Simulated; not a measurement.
# Ni4Sb4S4, r2SCAN: a self-consistent calculation at fixed positions

Program: an electronic-structure code (development build), plane waves with its own PAW datasets. The cell is a known structure type with other elements put in, then strained and with its atoms displaced. It was generated, and needn't be a real material.

## Input

Lengths are in Å, energies in eV and positions fractional. Keys for the starting density, mixing and convergence are left out.

```yaml
crystal:
  lattice:
    - [6.066859, 0.01042, -0.044913]
    - [0.01042, 5.995127, -0.046305]
    - [-0.044913, -0.046305, 6.076602]
  atoms:
    - { symbol: Ni, position: [0.968251, 0.982195, 0.959412] }
    - { symbol: Ni, position: [0.489412, 0.04752, 0.466693] }
    - { symbol: Ni, position: [0.47252, 0.516166, 0.982389] }
    - { symbol: Ni, position: [0.004401, 0.497685, 0.51065] }
    - { symbol: Sb, position: [0.61527, 0.615986, 0.612854] }
    - { symbol: Sb, position: [0.894981, 0.392282, 0.155489] }
    - { symbol: Sb, position: [0.180397, 0.904281, 0.403714] }
    - { symbol: Sb, position: [0.364917, 0.160071, 0.873235] }
    - { symbol: S, position: [0.365948, 0.396255, 0.34251] }
    - { symbol: S, position: [0.174593, 0.6278, 0.87885] }
    - { symbol: S, position: [0.895237, 0.14246, 0.608311] }
    - { symbol: S, position: [0.622476, 0.873331, 0.115114] }
kpoints:
  mp_grid: { grid: [3, 3, 3], shift: [0.5, 0.0, 0.0] }
magnetization:
  spin_polarized: false
scf:
  occupations: { method: fermi_dirac }
  lower_state_search: "off"
hamiltonian:
  pseudopotentials: { kind: paw }
  xc: r2scan
basis:
  ecutwfc: 500
```

## Result

- Free energy: -53001.8739 eV per cell, -4416.8228 eV per atom (its zero depends on the PAW datasets)
- Energy extrapolated to zero smearing: -53001.7856 eV per cell
- Valence electrons: 156
- k-points at the start of the run: 14
- Spin: not polarised

Electrons near each atom are the smooth valence density's integral over a sphere (radii in Å: Ni 1.38, Sb 1.40, S 1.32). The spheres may overlap, only waves up to 11 Å⁻¹ are summed, and the values aren't ionic charges.

| Atom | Electrons |
|---|---|
| Ni 1 | 17.50 |
| Ni 2 | 18.03 |
| Ni 3 | 18.26 |
| Ni 4 | 17.85 |
| Sb 5 | 13.06 |
| Sb 6 | 13.03 |
| Sb 7 | 13.31 |
| Sb 8 | 13.10 |
| S 9 | 5.39 |
| S 10 | 5.53 |
| S 11 | 5.36 |
| S 12 | 5.29 |

Long-wave Fourier components of the smooth valence density, as its integral over the cell times exp(-iG·r), in electrons:

| h k l | d, Å | Re | Im |
|---|---|---|---|
| 0 0 1 | 6.076 | -3.62 | 2.43 |
| 1 0 0 | 6.066 | -3.18 | -7.58 |
| 0 1 0 | 5.995 | -3.60 | -4.38 |
| 1 0 -1 | 4.325 | -1.13 | 8.74 |
| 0 1 -1 | 4.300 | 0.41 | -4.84 |
| 1 1 0 | 4.271 | -1.60 | -9.57 |
| 1 0 1 | 4.261 | 0.28 | -5.33 |
| 1 -1 0 | 4.257 | 1.78 | -11.0 |
| 0 1 1 | 4.235 | -3.43 | -6.19 |
| 1 1 -1 | 3.530 | 41.2 | 7.61 |
| 1 -1 1 | 3.487 | 41.3 | 31.1 |
| 1 -1 -1 | 3.486 | 42.5 | -8.40 |
| 1 1 1 | 3.459 | 31.0 | 12.7 |
| 0 0 2 | 3.038 | 52.5 | 13.6 |

This state isn't known to be the ground state.
